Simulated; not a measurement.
# CaGe2Hg2, PBE: a self-consistent calculation at fixed positions

Program: an electronic-structure code (development build), plane waves with its own PAW datasets. The cell is a known structure type with other elements put in, at an estimated volume. It was generated, and needn't be a real material.

## Input

Lengths are in Å, energies in eV and positions fractional. Keys for the starting density, mixing and convergence are left out.

```yaml
crystal:
  lattice:
    - [0.0, 4.579313, 0.0]
    - [4.579313, 0.0, 0.0]
    - [2.289656, 2.289656, -5.839628]
  atoms:
    - { symbol: Ca, position: [0.0, 0.0, 0.0] }
    - { symbol: Ge, position: [0.391, 0.391, 0.218] }
    - { symbol: Ge, position: [0.609, 0.609, 0.782] }
    - { symbol: Hg, position: [0.75, 0.25, 0.5] }
    - { symbol: Hg, position: [0.25, 0.75, 0.5] }
kpoints:
  mp_grid: { grid: [4, 4, 3], shift: [0.5, 0.5, 0.0] }
magnetization:
  spin_polarized: false
scf:
  occupations: { method: cold, width: 0.0868 }
  lower_state_search: "off"
hamiltonian:
  pseudopotentials: { kind: paw }
  xc: pbe
basis:
  ecutwfc: 420
```

## Result

- Free energy: -38034.4666 eV per cell, -7606.8933 eV per atom (its zero depends on the PAW datasets)
- Energy extrapolated to zero smearing: -38034.4675 eV per cell
- Valence electrons: 78
- k-points at the start of the run: 16
- Spin: not polarised

Electrons near each atom are the smooth valence density's integral over a sphere (radii in Å: Ca 1.40, Ge 1.40, Hg 1.40). The spheres may overlap, only waves up to 11 Å⁻¹ are summed, and the values aren't ionic charges.

| Atom | Electrons |
|---|---|
| Ca 1 | 8.25 |
| Ge 2 | 12.84 |
| Ge 3 | 12.84 |
| Hg 4 | 18.59 |
| Hg 5 | 18.59 |

Long-wave Fourier components of the smooth valence density, as its integral over the cell times exp(-iG·r), in electrons:

| h k l | d, Å | Re | Im |
|---|---|---|---|
| 0 0 1 | 5.840 | -21.8 | 0.00 |
| 0 1 0 | 4.263 | -10.6 | 0.00 |
| 0 1 1 | 4.263 | -10.6 | 0.00 |
| 1 0 1 | 4.263 | -10.6 | 0.00 |
| 1 0 0 | 4.263 | -10.6 | 0.00 |
| 1 1 1 | 3.238 | -0.64 | 0.00 |
| 1 -1 0 | 3.238 | -0.59 | 0.00 |
| 1 0 2 | 2.966 | 14.4 | 0.00 |
| 0 1 2 | 2.966 | 14.4 | 0.00 |
| 0 1 -1 | 2.966 | 14.4 | 0.00 |
| 1 0 -1 | 2.966 | 14.4 | 0.00 |
| 0 0 2 | 2.920 | 12.2 | 0.00 |
| 1 1 0 | 2.832 | 32.7 | 0.00 |
| 1 1 2 | 2.832 | 32.8 | 0.00 |

This state isn't known to be the ground state.
